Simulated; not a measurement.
# F6Co2, PBE +U with spin-orbit coupling: a self-consistent calculation at fixed positions

Program: an electronic-structure code (development build), plane waves with its own PAW datasets. The cell is a known structure type with other elements put in, at an estimated volume. It was generated, and needn't be a real material.

## Input

Lengths are in Å, energies in eV and positions fractional. Keys for the starting density, mixing and convergence are left out.

```yaml
crystal:
  lattice:
    - [5.455552, 0.0, 0.0]
    - [-2.304571, 4.453583, 0.0]
    - [-2.304571, 1.630522, 4.14437]
  atoms:
    - { symbol: F, position: [0.75, 0.62, 0.25] }
    - { symbol: F, position: [0.75, 0.88, 0.62] }
    - { symbol: F, position: [0.75, 0.25, 0.88] }
    - { symbol: F, position: [0.25, 0.38, 0.75] }
    - { symbol: F, position: [0.25, 0.12, 0.38] }
    - { symbol: F, position: [0.25, 0.75, 0.12] }
    - { symbol: Co, position: [0.0, 0.0, 0.0], spin: 3, spin_axis: [-0.74821, 0.53218, 0.39619] }
    - { symbol: Co, position: [0.5, 0.5, 0.5], spin: 3, spin_axis: [-0.74821, 0.53218, 0.39619] }
kpoints:
  mp_grid: { grid: [4, 4, 4], shift: [0.0, 0.0, 0.0] }
magnetization:
  noncollinear: true
  spin_orbit: true
scf:
  occupations: { method: fermi_dirac }
hamiltonian:
  pseudopotentials: { kind: paw_fr }
  xc: pbe
  hubbard:
    projectors: all-electron-ortho-atomic
    sites: [{ species: Co, l: d, u_eff: 6.33 }]
total_charge: 1
basis:
  ecutwfc: 420
```

## Result

- Free energy: -15097.6857 eV per cell, -1887.2107 eV per atom (its zero depends on the PAW datasets)
- Energy extrapolated to zero smearing: -15097.5574 eV per cell
- Valence electrons: 75
- k-points at the start of the run: 36
- Spin: spinor wavefunctions
- Total spin moment of the cell: about (-0.3, -0.3, -0.6) μB

Electrons near each atom are the smooth valence density's integral over a sphere (radii in Å: F 0.96, Co 1.39). The spheres may overlap, only waves up to 11 Å⁻¹ are summed, and the values aren't ionic charges. The spin moments are the program's own, under a smooth weight round each atom that overlaps its neighbours', so an atom can show some of a neighbour's spin and they needn't add up to the total.

| Atom | Electrons | Spin moment (x, y, z), μB |
|---|---|---|
| F 1 | 6.62 | 0.02, 0.00, -0.03 |
| F 2 | 6.62 | -0.11, -0.07, -0.08 |
| F 3 | 6.62 | -0.08, -0.06, -0.07 |
| F 4 | 6.62 | 0.02, 0.00, -0.03 |
| F 5 | 6.62 | -0.11, -0.07, -0.08 |
| F 6 | 6.62 | -0.08, -0.06, -0.07 |
| Co 7 | 16.43 | 2.60, 1.55, 1.00 |
| Co 8 | 16.44 | -2.54, -1.59, -1.24 |

Eigenvalues of the Hubbard occupation matrices (spin and orbital together):

- Co 7 3d: 0.07 0.08 0.19 0.31 0.98 0.99 0.99 0.99 0.99 1.00
- Co 8 3d: 0.07 0.08 0.22 0.28 0.98 0.99 0.99 1.00 1.00 1.00

Long-wave Fourier components of the smooth valence density, as its integral over the cell times exp(-iG·r), in electrons:

| h k l | d, Å | Re | Im |
|---|---|---|---|
| 0 0 1 | 4.144 | -0.02 | 0.00 |
| 0 1 1 | 3.681 | 30.6 | 0.00 |
| 1 0 -1 | 3.681 | 30.6 | 0.00 |
| 1 -1 0 | 3.681 | 30.6 | 0.00 |
| 1 0 1 | 2.710 | 19.3 | 0.00 |
| 1 1 0 | 2.710 | 19.3 | 0.00 |
| 2 -1 -1 | 2.710 | 19.2 | 0.00 |
| 0 1 -1 | 2.507 | 8.20 | 0.00 |
| 1 -1 -2 | 2.507 | 8.22 | 0.00 |
| 1 -2 -1 | 2.507 | 8.16 | 0.00 |
| 1 1 1 | 2.338 | -0.12 | 0.00 |
| 2 -1 0 | 2.338 | -0.04 | 0.00 |
| 2 0 -1 | 2.338 | 0.12 | 0.00 |
| 2 0 0 | 2.312 | -6.16 | 0.00 |

This state isn't known to be the ground state.
